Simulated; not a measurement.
# Pt2Sn2Ba3, a composed functional: a self-consistent calculation at fixed positions

Program: an electronic-structure code (development build), plane waves with its own PAW datasets. The cell is a known structure type with other elements put in, then strained and with its atoms displaced. It was generated, and needn't be a real material.

## Input

Lengths are in Å, energies in eV and positions fractional. Keys for the starting density, mixing and convergence are left out.

```yaml
crystal:
  lattice:
    - [-0.088278, -0.121212, 5.144846]
    - [4.489035, -0.000739, -0.077543]
    - [2.286996, 10.174737, -2.850304]
  atoms:
    - { symbol: Pt, position: [0.427332, 0.074927, 0.87451] }
    - { symbol: Pt, position: [0.559928, 0.926336, 0.129446] }
    - { symbol: Sn, position: [0.365796, 0.637594, 0.723601] }
    - { symbol: Sn, position: [0.636969, 0.370983, 0.276002] }
    - { symbol: Ba, position: [0.998818, 0.492702, 0.001706] }
    - { symbol: Ba, position: [0.183902, 0.829351, 0.368159] }
    - { symbol: Ba, position: [0.806393, 0.180051, 0.630616] }
kpoints:
  mp_grid: { grid: [2, 3, 1], shift: [0, 0, 0] }
magnetization:
  spin_polarized: false
scf:
  occupations: { method: fermi_dirac }
hamiltonian:
  pseudopotentials: { kind: paw }
  xc: { exchange: pbesol, correlation: pbesol, exx: { coeff: 0.385 } }
basis:
  ecutwfc: 420
```

## Result

The hybrid ran on the mesh above. Its free energy and density were then corrected to a 4×4×2 mesh, by adding the change that a PBEsol run showed between the two meshes.

- Free energy: -54582.4556 eV per cell, -7797.4937 eV per atom (its zero depends on the PAW datasets)
- Valence electrons: 94
- k-points at the start of the run: 4
- Spin: not polarised

Electrons near each atom are the smooth valence density's integral over a sphere (radii in Å: Pt 1.40, Sn 1.40, Ba 1.40). The spheres may overlap, only waves up to 11 Å⁻¹ are summed, and the values aren't ionic charges.

| Atom | Electrons |
|---|---|
| Pt 1 | 17.00 |
| Pt 2 | 17.03 |
| Sn 3 | 12.32 |
| Sn 4 | 12.35 |
| Ba 5 | 7.30 |
| Ba 6 | 7.35 |
| Ba 7 | 7.35 |

Long-wave Fourier components of the smooth valence density, as its integral over the cell times exp(-iG·r), in electrons:

| h k l | d, Å | Re | Im |
|---|---|---|---|
| 0 0 1 | 10.106 | 16.4 | -0.44 |
| 0 0 2 | 5.053 | -17.2 | -0.17 |
| 1 0 -1 | 5.037 | -30.3 | -1.05 |
| 1 0 0 | 4.925 | -30.9 | -0.77 |
| 0 1 0 | 4.382 | 10.5 | -0.13 |
| 0 1 1 | 4.379 | 11.7 | -0.40 |
| 1 0 -2 | 4.182 | 2.65 | -0.96 |
| 1 0 1 | 3.996 | 3.24 | -0.73 |
| 0 1 -1 | 3.737 | 10.2 | -0.37 |
| 0 1 2 | 3.732 | 14.4 | -0.65 |
| 1 -1 -1 | 3.439 | -1.92 | -0.49 |
| 0 0 3 | 3.369 | 1.67 | 0.64 |
| 1 1 0 | 3.324 | -2.05 | -1.71 |
| 1 -1 -2 | 3.286 | -31.0 | -1.51 |

This state isn't known to be the ground state.
